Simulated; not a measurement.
# Mg2Sb2Sr, LDA with spin-orbit coupling: a self-consistent calculation at fixed positions

Program: an electronic-structure code (development build), plane waves with its own PAW datasets. The cell is strained, with displaced atoms. It was generated, and needn't be a real material.

## Input

Lengths are in Å, energies in eV and positions fractional. Keys for the starting density, mixing and convergence are left out.

```yaml
crystal:
  lattice:
    - [4.726306, 0.138658, 0.018903]
    - [-2.243072, 4.002298, 0.067396]
    - [0.031492, 0.147831, 8.157025]
  atoms:
    - { symbol: Mg, position: [0.376609, 0.725306, 0.588004] }
    - { symbol: Mg, position: [0.582408, 0.255946, 0.319078] }
    - { symbol: Sb, position: [0.301409, 0.714275, 0.294409] }
    - { symbol: Sb, position: [0.611443, 0.374317, 0.725354] }
    - { symbol: Sr, position: [0.021099, 0.022534, 0.983533] }
kpoints:
  mp_grid: { grid: [4, 5, 3], shift: [0.0, 0.0, 0.5] }
magnetization:
  noncollinear: true
  spin_orbit: true
scf:
  occupations: { method: fermi_dirac }
hamiltonian:
  pseudopotentials: { kind: paw_fr }
  xc: lda
basis:
  ecutwfc: 420
```

## Result

- Free energy: -19925.8243 eV per cell, -3985.1649 eV per atom (its zero depends on the PAW datasets)
- Energy extrapolated to zero smearing: -19925.8205 eV per cell
- Valence electrons: 60
- k-points at the start of the run: 31
- Spin: spinor wavefunctions, with every site's spin moment under 0.01 μB

Electrons near each atom are the smooth valence density's integral over a sphere (radii in Å: Mg 1.40, Sb 1.40, Sr 1.40). The spheres may overlap, only waves up to 11 Å⁻¹ are summed, and the values aren't ionic charges.

| Atom | Electrons |
|---|---|
| Mg 1 | 9.14 |
| Mg 2 | 9.19 |
| Sb 3 | 13.49 |
| Sb 4 | 13.26 |
| Sr 5 | 7.98 |

Long-wave Fourier components of the smooth valence density, as its integral over the cell times exp(-iG·r), in electrons:

| h k l | d, Å | Re | Im |
|---|---|---|---|
| 0 0 1 | 8.153 | -9.22 | -2.20 |
| 1 0 0 | 4.190 | -18.7 | -5.97 |
| 0 0 2 | 4.076 | -15.6 | 2.73 |
| 0 1 0 | 4.064 | -5.63 | 2.03 |
| 1 -1 0 | 3.982 | -10.6 | -5.75 |
| 1 0 1 | 3.764 | 5.36 | 3.01 |
| 0 1 1 | 3.692 | 14.8 | -10.6 |
| 1 0 -1 | 3.690 | 25.1 | 4.87 |
| 1 -1 -1 | 3.596 | 7.16 | -13.0 |
| 0 1 -1 | 3.585 | 2.17 | -0.85 |
| 1 -1 1 | 3.560 | 18.8 | 8.37 |
| 1 0 2 | 2.958 | 14.1 | -2.03 |
| 0 1 2 | 2.932 | 16.7 | 8.18 |
| 1 0 -2 | 2.887 | 15.3 | -4.51 |

This state isn't known to be the ground state.
